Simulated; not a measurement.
# SbY, r2SCAN: a self-consistent calculation at fixed positions

Program: an electronic-structure code (development build), plane waves with its own PAW datasets. The cell matches entry 1539216 of the Crystallography Open Database, at 1.012 times its volume per atom.

## Input

Lengths are in Å, energies in eV and positions fractional. Keys for the starting density, mixing and convergence are left out.

```yaml
crystal:
  lattice:
    - [0.0, 3.094125, 3.094125]
    - [3.094125, 0.0, 3.094125]
    - [3.094125, 3.094125, 0.0]
  atoms:
    - { symbol: Sb, position: [0.0, 0.0, 0.0] }
    - { symbol: "Y", position: [0.5, 0.5, 0.5] }
kpoints:
  mp_grid: { grid: [5, 5, 5], shift: [0.0, 0.0, 0.0] }
magnetization:
  spin_polarized: false
scf:
  occupations: { method: fermi_dirac }
  lower_state_search: "off"
hamiltonian:
  pseudopotentials: { kind: paw }
  xc: r2scan
basis:
  ecutwfc: 500
```

## Result

- Free energy: -10361.6645 eV per cell, -5180.8323 eV per atom (its zero depends on the PAW datasets)
- Energy extrapolated to zero smearing: -10361.6598 eV per cell
- Valence electrons: 26
- k-points at the start of the run: 10
- Spin: not polarised

Electrons near each atom are the smooth valence density's integral over a sphere (radii in Å: Sb 1.40, Y 1.40). The spheres may overlap, only waves up to 11 Å⁻¹ are summed, and the values aren't ionic charges.

| Atom | Electrons |
|---|---|
| Sb 1 | 13.35 |
| Y 2 | 8.78 |

Long-wave Fourier components of the smooth valence density, as its integral over the cell times exp(-iG·r), in electrons:

| h k l | d, Å | Re | Im |
|---|---|---|---|
| 0 0 1 | 3.573 | 4.03 | 0.00 |
| 0 1 0 | 3.573 | 4.03 | 0.00 |
| 1 0 0 | 3.573 | 4.03 | 0.00 |
| 1 1 1 | 3.573 | 4.03 | 0.00 |
| 0 1 1 | 3.094 | 14.5 | 0.00 |
| 1 0 1 | 3.094 | 14.5 | 0.00 |
| 1 1 0 | 3.094 | 14.5 | 0.00 |
| 0 1 -1 | 2.188 | 9.81 | 0.00 |
| 1 0 -1 | 2.188 | 9.81 | 0.00 |
| 1 1 2 | 2.188 | 9.81 | 0.00 |
| 1 2 1 | 2.188 | 9.81 | 0.00 |
| 1 -1 0 | 2.188 | 9.81 | 0.00 |
| 2 1 1 | 2.188 | 9.81 | 0.00 |
| 1 1 -1 | 1.866 | 2.80 | 0.00 |

This state isn't known to be the ground state.
